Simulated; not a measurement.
# Ag2La2As4, PBE: a self-consistent calculation at fixed positions

Program: an electronic-structure code (development build), plane waves with its own PAW datasets. The cell is a known structure type with other elements put in, then strained and with its atoms displaced. It was generated, and needn't be a real material.

## Input

Lengths are in Å, energies in eV and positions fractional. Keys for the starting density, mixing and convergence are left out.

```yaml
crystal:
  lattice:
    - [4.236597, -0.043568, 0.057194]
    - [-0.043568, 3.92402, -0.001416]
    - [0.141535, -0.003504, 10.607358]
  atoms:
    - { symbol: Ag, position: [0.744519, 0.258355, 0.006304] }
    - { symbol: Ag, position: [0.243387, 0.738869, 0.995737] }
    - { symbol: La, position: [0.249366, 0.25197, 0.768262] }
    - { symbol: La, position: [0.740329, 0.761782, 0.233662] }
    - { symbol: As, position: [0.244621, 0.242979, 0.323775] }
    - { symbol: As, position: [0.762416, 0.745092, 0.67998] }
    - { symbol: As, position: [0.753688, 0.234391, 0.498429] }
    - { symbol: As, position: [0.248806, 0.751091, 0.497466] }
kpoints:
  mp_grid: { grid: [4, 5, 2], shift: [0.0, 0.5, 0.5] }
magnetization:
  spin_polarized: false
scf:
  occupations: { method: fermi_dirac, width: 0.1038 }
  lower_state_search: "off"
hamiltonian:
  pseudopotentials: { kind: paw }
  xc: pbe
basis:
  ecutwfc: 420
```

## Result

- Free energy: -47107.4210 eV per cell, -5888.4276 eV per atom (its zero depends on the PAW datasets)
- Energy extrapolated to zero smearing: -47107.3140 eV per cell
- Valence electrons: 120
- k-points at the start of the run: 20
- Spin: not polarised

Electrons near each atom are the smooth valence density's integral over a sphere (radii in Å: Ag 1.40, La 1.40, As 1.40). The spheres may overlap, only waves up to 11 Å⁻¹ are summed, and the values aren't ionic charges.

| Atom | Electrons |
|---|---|
| Ag 1 | 18.07 |
| Ag 2 | 18.07 |
| La 3 | 8.27 |
| La 4 | 8.28 |
| As 5 | 14.17 |
| As 6 | 14.14 |
| As 7 | 13.94 |
| As 8 | 13.95 |

Long-wave Fourier components of the smooth valence density, as the integral over the cell of the density times exp(-iG·r), in electrons:

| h k l | d, Å | Re | Im |
|---|---|---|---|
| 0 0 1 | 10.604 | -2.66 | -0.47 |
| 0 0 2 | 5.302 | 27.7 | 0.80 |
| 1 0 0 | 4.235 | 1.46 | -0.02 |
| 1 0 1 | 3.970 | -9.34 | 1.08 |
| 0 1 0 | 3.923 | -0.07 | 0.04 |
| 1 0 -1 | 3.897 | 7.76 | -0.71 |
| 0 1 -1 | 3.680 | 7.66 | 1.35 |
| 0 1 1 | 3.679 | -13.6 | -1.15 |
| 0 0 3 | 3.535 | 24.4 | -2.12 |
| 1 0 2 | 3.353 | 20.7 | -0.64 |
| 1 0 -2 | 3.267 | -20.5 | -0.19 |
| 0 1 -2 | 3.154 | -17.1 | -0.92 |
| 0 1 2 | 3.153 | 15.3 | 0.23 |
| 1 -1 0 | 2.909 | -16.9 | -0.28 |

This state isn't known to be the ground state.
